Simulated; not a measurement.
# Te6Ba2YRu, a composed functional: a self-consistent calculation at fixed positions

Program: an electronic-structure code (development build), plane waves with its own PAW datasets. The cell is a known structure type with other elements put in, at an estimated volume. It was generated, and needn't be a real material.

## Input

Lengths are in Å, energies in eV and positions fractional. Keys for the starting density, mixing and convergence are left out.

```yaml
crystal:
  lattice:
    - [0.0, 5.291098, 5.291098]
    - [5.291098, 0.0, 5.291098]
    - [5.291098, 5.291098, 0.0]
  atoms:
    - { symbol: Te, position: [0.7343, 0.2657, 0.2657] }
    - { symbol: Te, position: [0.2657, 0.7343, 0.2657] }
    - { symbol: Te, position: [0.2657, 0.7343, 0.7343] }
    - { symbol: Te, position: [0.7343, 0.2657, 0.7343] }
    - { symbol: Te, position: [0.2657, 0.2657, 0.7343] }
    - { symbol: Te, position: [0.7343, 0.7343, 0.2657] }
    - { symbol: Ba, position: [0.25, 0.25, 0.25] }
    - { symbol: Ba, position: [0.75, 0.75, 0.75] }
    - { symbol: "Y", position: [0.0, 0.0, 0.0] }
    - { symbol: Ru, position: [0.5, 0.5, 0.5] }
kpoints:
  mp_grid: { grid: [2, 2, 2], shift: [0, 0, 0] }
magnetization:
  spin_polarized: false
scf:
  occupations: { method: methfessel_paxton, width: 0.2701 }
hamiltonian:
  pseudopotentials: { kind: paw }
  xc:
    exchange: pbe
    correlation: pbe
    exx: { coeff: 0.196, omega: 0.258 }
basis:
  ecutwfc: 420
```

## Result

The hybrid ran on the mesh above. Its free energy and density were then corrected to a 3×3×3 mesh, by adding the change that a PBE run showed between the two meshes.

- Free energy: -63545.4128 eV per cell, -6354.5413 eV per atom (its zero depends on the PAW datasets)
- Valence electrons: 143
- k-points at the start of the run: 3
- Spin: not polarised

Electrons near each atom are the smooth valence density's integral over a sphere (radii in Å: Te 1.40, Ba 1.40, Y 1.40, Ru 1.40). The spheres may overlap, only waves up to 11 Å⁻¹ are summed, and the values aren't ionic charges.

| Atom | Electrons |
|---|---|
| Te 1 | 14.29 |
| Te 2 | 14.29 |
| Te 3 | 14.29 |
| Te 4 | 14.29 |
| Te 5 | 14.29 |
| Te 6 | 14.29 |
| Ba 7 | 7.31 |
| Ba 8 | 7.31 |
| Y 9 | 9.12 |
| Ru 10 | 15.84 |

Long-wave Fourier components of the smooth valence density, as its integral over the cell times exp(-iG·r), in electrons:

| h k l | d, Å | Re | Im |
|---|---|---|---|
| 0 0 1 | 6.110 | -13.3 | 0.00 |
| 0 1 0 | 6.110 | -13.3 | 0.00 |
| 1 0 0 | 6.110 | -13.3 | 0.00 |
| 1 1 1 | 6.110 | -13.3 | 0.00 |
| 0 1 1 | 5.291 | 35.3 | 0.00 |
| 1 0 1 | 5.291 | 35.3 | 0.00 |
| 1 1 0 | 5.291 | 35.3 | 0.00 |
| 0 1 -1 | 3.741 | 5.94 | 0.00 |
| 1 0 -1 | 3.741 | 5.94 | 0.00 |
| 1 1 2 | 3.741 | 5.94 | 0.00 |
| 1 2 1 | 3.741 | 5.94 | 0.00 |
| 1 -1 0 | 3.741 | 5.94 | 0.00 |
| 2 1 1 | 3.741 | 5.94 | 0.00 |
| 0 1 2 | 3.191 | -2.89 | 0.00 |

This state isn't known to be the ground state.
